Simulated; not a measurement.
# Au2N2Sr3, PBE: a self-consistent calculation at fixed positions

Program: an electronic-structure code (development build), plane waves with its own PAW datasets. The cell is a crystal's, with a point defect. It was generated, and needn't be a real material.

## Input

Lengths are in Å, energies in eV and positions fractional. Keys for the starting density, mixing and convergence are left out.

```yaml
crystal:
  lattice:
    - [3.668839, 0.005887, 0.133598]
    - [1.81966, -9.589334, 0.218369]
    - [-0.184852, 0.083644, -5.294355]
  atoms:
    - { symbol: Au, position: [0.052162, 0.912613, 0.740021] }
    - { symbol: Au, position: [0.979181, 0.078034, 0.246509] }
    - { symbol: "N", position: [0.800391, 0.402403, 0.757734] }
    - { symbol: "N", position: [0.217233, 0.603131, 0.23809] }
    - { symbol: Sr, position: [0.205283, 0.572487, 0.748186] }
    - { symbol: Sr, position: [0.775828, 0.422756, 0.245403] }
    - { symbol: Sr, position: [0.393672, 0.193772, 0.743109] }
kpoints:
  mp_grid: { grid: [5, 2, 4], shift: [0.5, 0.0, 0.0] }
magnetization:
  spin_polarized: false
scf:
  occupations: { method: fermi_dirac }
  lower_state_search: "off"
hamiltonian:
  pseudopotentials: { kind: paw }
  xc: pbe
total_charge: -2
basis:
  ecutwfc: 420
```

## Result

- Free energy: -37684.2445 eV per cell, -5383.4635 eV per atom (its zero depends on the PAW datasets)
- Energy extrapolated to zero smearing: -37684.1993 eV per cell
- Valence electrons: 80
- k-points at the start of the run: 22
- Spin: not polarised

Electrons near each atom are the smooth valence density's integral over a sphere (radii in Å: Au 1.40, N 1.02, Sr 1.40). The spheres may overlap, only waves up to 11 Å⁻¹ are summed, and the values aren't ionic charges.

| Atom | Electrons |
|---|---|
| Au 1 | 17.83 |
| Au 2 | 17.83 |
| N 3 | 4.75 |
| N 4 | 4.60 |
| Sr 5 | 8.29 |
| Sr 6 | 8.30 |
| Sr 7 | 8.15 |

Long-wave Fourier components of the smooth valence density, as its integral over the cell times exp(-iG·r), in electrons:

| h k l | d, Å | Re | Im |
|---|---|---|---|
| 0 1 0 | 9.589 | 10.3 | -7.62 |
| 0 0 1 | 5.282 | -0.27 | 7.21 |
| 0 2 0 | 4.794 | 21.6 | -3.42 |
| 0 1 -1 | 4.690 | 8.52 | -2.16 |
| 0 1 1 | 4.566 | -10.8 | 1.27 |
| 0 2 -1 | 3.608 | 18.5 | 4.17 |
| 1 0 0 | 3.600 | 26.4 | -5.97 |
| 1 1 0 | 3.594 | 26.7 | 1.05 |
| 0 2 1 | 3.495 | -17.9 | -5.52 |
| 0 3 0 | 3.196 | -3.49 | 2.19 |
| 1 -1 0 | 3.184 | 7.14 | -6.97 |
| 1 2 0 | 3.171 | 4.97 | 4.07 |
| 1 1 -1 | 3.082 | 11.9 | 4.24 |
| 1 0 -1 | 3.068 | -11.0 | 3.78 |

This state isn't known to be the ground state.
